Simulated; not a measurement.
# Ti4Te4, r2SCAN: a self-consistent calculation at fixed positions

Program: an electronic-structure code (development build), plane waves with its own PAW datasets. The cell is a known structure type with other elements put in, at an estimated volume. It was generated, and needn't be a real material.

## Input

Lengths are in Å, energies in eV and positions fractional. Keys for the starting density, mixing and convergence are left out.

```yaml
crystal:
  lattice:
    - [6.875983, 0.0, 0.0]
    - [0.0, 3.71784, 0.0]
    - [0.0, 0.0, 6.620607]
  atoms:
    - { symbol: Ti, position: [0.01, 0.25, 0.81] }
    - { symbol: Ti, position: [0.49, 0.75, 0.31] }
    - { symbol: Ti, position: [0.51, 0.25, 0.69] }
    - { symbol: Ti, position: [0.99, 0.75, 0.19] }
    - { symbol: Te, position: [0.22, 0.25, 0.42] }
    - { symbol: Te, position: [0.28, 0.75, 0.92] }
    - { symbol: Te, position: [0.72, 0.25, 0.08] }
    - { symbol: Te, position: [0.78, 0.75, 0.58] }
kpoints:
  mp_grid: { grid: [3, 5, 3], shift: [0.5, 0.0, 0.5] }
magnetization:
  spin_polarized: false
scf:
  occupations: { method: fermi_dirac }
  lower_state_search: "off"
hamiltonian:
  pseudopotentials: { kind: paw }
  xc: r2scan
basis:
  ecutwfc: 500
```

## Result

- Free energy: -38002.8583 eV per cell, -4750.3573 eV per atom (its zero depends on the PAW datasets)
- Energy extrapolated to zero smearing: -38002.7745 eV per cell
- Valence electrons: 112
- k-points at the start of the run: 12
- Spin: not polarised

Electrons near each atom are the smooth valence density's integral over a sphere (radii in Å: Ti 1.40, Te 1.40). The spheres may overlap, only waves up to 11 Å⁻¹ are summed, and the values aren't ionic charges.

| Atom | Electrons |
|---|---|
| Ti 1 | 10.89 |
| Ti 2 | 10.89 |
| Ti 3 | 10.89 |
| Ti 4 | 10.89 |
| Te 5 | 14.36 |
| Te 6 | 14.36 |
| Te 7 | 14.36 |
| Te 8 | 14.36 |

Long-wave Fourier components of the smooth valence density, as the integral over the cell of the density times exp(-iG·r), in electrons:

| h k l | d, Å | Re | Im |
|---|---|---|---|
| 1 0 1 | 4.769 | 5.96 | 0.00 |
| 1 0 -1 | 4.769 | 5.96 | 0.00 |
| 2 0 0 | 3.438 | -7.12 | 0.00 |
| 0 0 2 | 3.310 | -0.76 | 0.00 |
| 0 1 1 | 3.242 | 9.35 | 0.00 |
| 0 1 -1 | 3.242 | -9.35 | 0.00 |
| 2 0 1 | 3.051 | -3.32 | 0.00 |
| 2 0 -1 | 3.051 | 3.32 | 0.00 |
| 1 0 2 | 2.983 | 32.2 | 0.00 |
| 1 0 -2 | 2.983 | -32.2 | 0.00 |
| 1 1 1 | 2.932 | 31.0 | 0.00 |
| 1 1 -1 | 2.932 | 31.0 | 0.00 |
| 1 -1 1 | 2.932 | -31.0 | 0.00 |
| 1 -1 -1 | 2.932 | -31.0 | 0.00 |

This state isn't known to be the ground state.
